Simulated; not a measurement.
# V2O2, PBE +U: a self-consistent calculation at fixed positions

Program: an electronic-structure code (development build), plane waves with its own PAW datasets. The cell is a known structure type with other elements put in, at an estimated volume. It was generated, and needn't be a real material.

## Input

Lengths are in Å, energies in eV and positions fractional. Keys for the starting density, mixing and convergence are left out.

```yaml
crystal:
  lattice:
    - [2.19346344, 2.19346344, 0.0]
    - [-2.19346344, 2.19346344, 0.0]
    - [0.0, 0.0, 4.38692688]
  atoms:
    - { symbol: V, position: [0.0, 0.0, 0.0], spin: 3.0 }
    - { symbol: V, position: [0.5, 0.5, 0.5], spin: 3.0 }
    - { symbol: O, position: [0.0, 0.0, 0.5] }
    - { symbol: O, position: [0.5, 0.5, 0.0] }
kpoints:
  mp_grid: { grid: [6, 6, 4], shift: [0.0, 0.0, 0.5] }
magnetization:
  spin_polarized: true
scf:
  occupations: { method: gaussian, width: 0.0257 }
hamiltonian:
  pseudopotentials: { kind: paw }
  xc: pbe
  hubbard:
    projectors: all-electron-ortho-atomic
    sites: [{ species: V, l: d, u_eff: 4.78 }]
basis:
  ecutwfc: 420
```

## Result

- Free energy: -6957.5591 eV per cell, -1739.3898 eV per atom (its zero depends on the PAW datasets)
- Energy extrapolated to zero smearing: -6957.5591 eV per cell
- Valence electrons: 38
- k-points at the start of the run: 72 (the crystal's symmetry wasn't imposed)
- Spin: collinear
- Total spin moment of the cell: about 0.0 μB

Electrons near each atom are the smooth valence density's integral over a sphere (radii in Å: V 1.40, O 0.95). The spheres may overlap, only waves up to 11 Å⁻¹ are summed, and the values aren't ionic charges. The spin moments are the program's own, from other spheres that don't overlap.

| Atom | Electrons | Spin moment, μB |
|---|---|---|
| V 1 | 12.20 | -2.29 |
| V 2 | 12.20 | 2.29 |
| O 3 | 5.76 | 0.01 |
| O 4 | 5.76 | -0.01 |

Long-wave Fourier components of the smooth valence density, as its integral over the cell times exp(-iG·r), in electrons:

| h k l | d, Å | Re | Im |
|---|---|---|---|
| 0 1 1 | 2.533 | 6.80 | 0.00 |
| 0 1 -1 | 2.533 | 6.80 | 0.00 |
| 1 0 1 | 2.533 | 6.80 | 0.00 |
| 1 0 -1 | 2.533 | 6.80 | 0.00 |
| 0 0 2 | 2.193 | 19.7 | 0.00 |
| 1 1 0 | 2.193 | 19.7 | 0.00 |
| 1 -1 0 | 2.193 | 19.7 | 0.00 |
| 0 2 0 | 1.551 | 12.0 | 0.00 |
| 1 1 2 | 1.551 | 12.0 | 0.00 |
| 1 1 -2 | 1.551 | 12.0 | 0.00 |
| 1 -1 2 | 1.551 | 12.0 | 0.00 |
| 1 -1 -2 | 1.551 | 12.0 | 0.00 |
| 2 0 0 | 1.551 | 12.0 | 0.00 |
| 0 1 3 | 1.323 | 3.21 | 0.00 |

This state isn't known to be the ground state.
